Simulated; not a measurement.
# Nb2P2O8, r2SCAN: a self-consistent calculation at fixed positions

Program: an electronic-structure code (development build), plane waves with its own PAW datasets. The cell is a known structure type with other elements put in, at an estimated volume. It was generated, and needn't be a real material.

## Input

Lengths are in Å, energies in eV and positions fractional. Keys for the starting density, mixing and convergence are left out.

```yaml
crystal:
  lattice:
    - [4.48890575, 0.0, 0.0]
    - [0.0, 6.49419485, 0.0]
    - [-0.47542842, 0.0, 4.3063688]
  atoms:
    - { symbol: Nb, position: [0.144, 0.0, 0.175] }
    - { symbol: Nb, position: [0.856, 0.5, 0.825] }
    - { symbol: P, position: [0.31, 0.5, 0.325] }
    - { symbol: P, position: [0.69, 0.0, 0.675] }
    - { symbol: O, position: [0.22, 0.332, 0.125] }
    - { symbol: O, position: [0.78, 0.832, 0.875] }
    - { symbol: O, position: [0.108, 0.668, 0.257] }
    - { symbol: O, position: [0.892, 0.168, 0.743] }
    - { symbol: O, position: [0.607, 0.561, 0.278] }
    - { symbol: O, position: [0.393, 0.061, 0.722] }
    - { symbol: O, position: [0.3, 0.439, 0.64] }
    - { symbol: O, position: [0.7, 0.939, 0.36] }
kpoints:
  mp_grid: { grid: [4, 3, 4], shift: [0.0, 0.0, 0.5] }
magnetization:
  spin_polarized: false
scf:
  occupations: { method: fermi_dirac }
  lower_state_search: "off"
hamiltonian:
  pseudopotentials: { kind: paw }
  xc: r2scan
basis:
  ecutwfc: 500
```

## Result

- Free energy: -15192.4770 eV per cell, -1266.0397 eV per atom (its zero depends on the PAW datasets)
- Energy extrapolated to zero smearing: -15192.3070 eV per cell
- Valence electrons: 84
- k-points at the start of the run: 16
- Spin: not polarised

Electrons near each atom are the smooth valence density's integral over a sphere (radii in Å: Nb 1.40, P 1.39, O 0.95). The spheres may overlap, only waves up to 11 Å⁻¹ are summed, and the values aren't ionic charges.

| Atom | Electrons |
|---|---|
| Nb 1 | 11.05 |
| Nb 2 | 11.05 |
| P 3 | 12.53 |
| P 4 | 12.53 |
| O 5 | 6.13 |
| O 6 | 6.13 |
| O 7 | 6.11 |
| O 8 | 6.11 |
| O 9 | 6.06 |
| O 10 | 6.06 |
| O 11 | 6.08 |
| O 12 | 6.08 |

Long-wave Fourier components of the smooth valence density, as its integral over the cell times exp(-iG·r), in electrons:

| h k l | d, Å | Re | Im |
|---|---|---|---|
| 1 0 0 | 4.462 | 7.90 | 0.00 |
| 0 0 1 | 4.306 | 4.11 | 0.00 |
| 1 1 0 | 3.678 | -8.98 | 2.55 |
| 1 -1 0 | 3.678 | 8.98 | 2.55 |
| 0 1 1 | 3.589 | 9.05 | 0.14 |
| 0 1 -1 | 3.589 | -9.05 | -0.14 |
| 1 0 -1 | 3.284 | 21.7 | 0.00 |
| 0 2 0 | 3.247 | 21.9 | 0.01 |
| 1 0 1 | 2.942 | -3.43 | 0.00 |
| 1 1 -1 | 2.930 | -4.61 | 1.46 |
| 1 -1 -1 | 2.930 | 4.61 | 1.46 |
| 1 1 1 | 2.679 | -1.49 | -14.3 |
| 1 -1 1 | 2.679 | 1.49 | -14.3 |
| 1 2 0 | 2.625 | -4.38 | -1.61 |

This state isn't known to be the ground state.
